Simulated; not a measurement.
# Fe4YB4, r2SCAN: a self-consistent calculation at fixed positions

Program: an electronic-structure code (development build), plane waves with its own PAW datasets. The cell is a crystal's, with a point defect. It was generated, and needn't be a real material.

## Input

Lengths are in Å, energies in eV and positions fractional. Keys for the starting density, mixing and convergence are left out.

```yaml
crystal:
  lattice:
    - [0.039867, 7.067099, -0.033385]
    - [3.468555, 0.019934, -0.075869]
    - [1.846463, 1.799231, -5.013017]
  atoms:
    - { symbol: Fe, position: [0.392967, 0.273012, 0.483441] }
    - { symbol: Fe, position: [0.823827, 0.330762, 0.556658] }
    - { symbol: Fe, position: [0.158383, 0.719544, 0.497953] }
    - { symbol: Fe, position: [0.61031, 0.705121, 0.543357] }
    - { symbol: "Y", position: [0.028375, 0.965567, 0.006406] }
    - { symbol: B, position: [0.184911, 0.427552, 0.229573] }
    - { symbol: B, position: [0.683286, 0.389033, 0.263962] }
    - { symbol: B, position: [0.278042, 0.694432, 0.743245] }
    - { symbol: B, position: [0.819635, 0.710123, 0.743712] }
kpoints:
  mp_grid: { grid: [3, 6, 4], shift: [0.5, 0.5, 0.5] }
magnetization:
  spin_polarized: false
scf:
  occupations: { method: gaussian, width: 0.0146 }
  lower_state_search: "off"
hamiltonian:
  pseudopotentials: { kind: paw }
  xc: r2scan
basis:
  ecutwfc: 500
```

## Result

- Free energy: -22422.3303 eV per cell, -2491.3700 eV per atom (its zero depends on the PAW datasets)
- Energy extrapolated to zero smearing: -22422.3295 eV per cell
- Valence electrons: 87
- k-points at the start of the run: 36
- Spin: not polarised

Electrons near each atom are the smooth valence density's integral over a sphere (radii in Å: Fe 1.40, Y 1.40, B 1.15). The spheres may overlap, only waves up to 11 Å⁻¹ are summed, and the values aren't ionic charges.

| Atom | Electrons |
|---|---|
| Fe 1 | 16.29 |
| Fe 2 | 16.54 |
| Fe 3 | 16.34 |
| Fe 4 | 16.42 |
| Y 5 | 9.07 |
| B 6 | 2.62 |
| B 7 | 2.69 |
| B 8 | 3.10 |
| B 9 | 2.79 |

Long-wave Fourier components of the smooth valence density, as the integral over the cell of the density times exp(-iG·r), in electrons:

| h k l | d, Å | Re | Im |
|---|---|---|---|
| 1 0 0 | 6.639 | 1.28 | -0.81 |
| 0 0 1 | 4.963 | -46.4 | 6.73 |
| 1 0 1 | 4.852 | 7.95 | -1.16 |
| 1 0 -1 | 3.449 | 19.6 | -1.85 |
| 2 0 1 | 3.338 | 9.37 | -3.33 |
| 2 0 0 | 3.319 | -6.32 | -4.15 |
| 0 1 1 | 3.316 | 13.4 | -1.42 |
| 0 1 0 | 3.230 | -10.8 | 3.52 |
| 1 1 1 | 3.108 | 8.08 | 2.79 |
| 1 -1 0 | 3.046 | -0.01 | -8.52 |
| 1 -1 -1 | 2.843 | 10.5 | 6.75 |
| 1 1 0 | 2.781 | 9.06 | -1.07 |
| 1 0 2 | 2.640 | 8.90 | -4.05 |
| 1 1 2 | 2.508 | -4.95 | -1.53 |

This state isn't known to be the ground state. Spin polarisation was switched off, and a magnetic state may lie much lower.
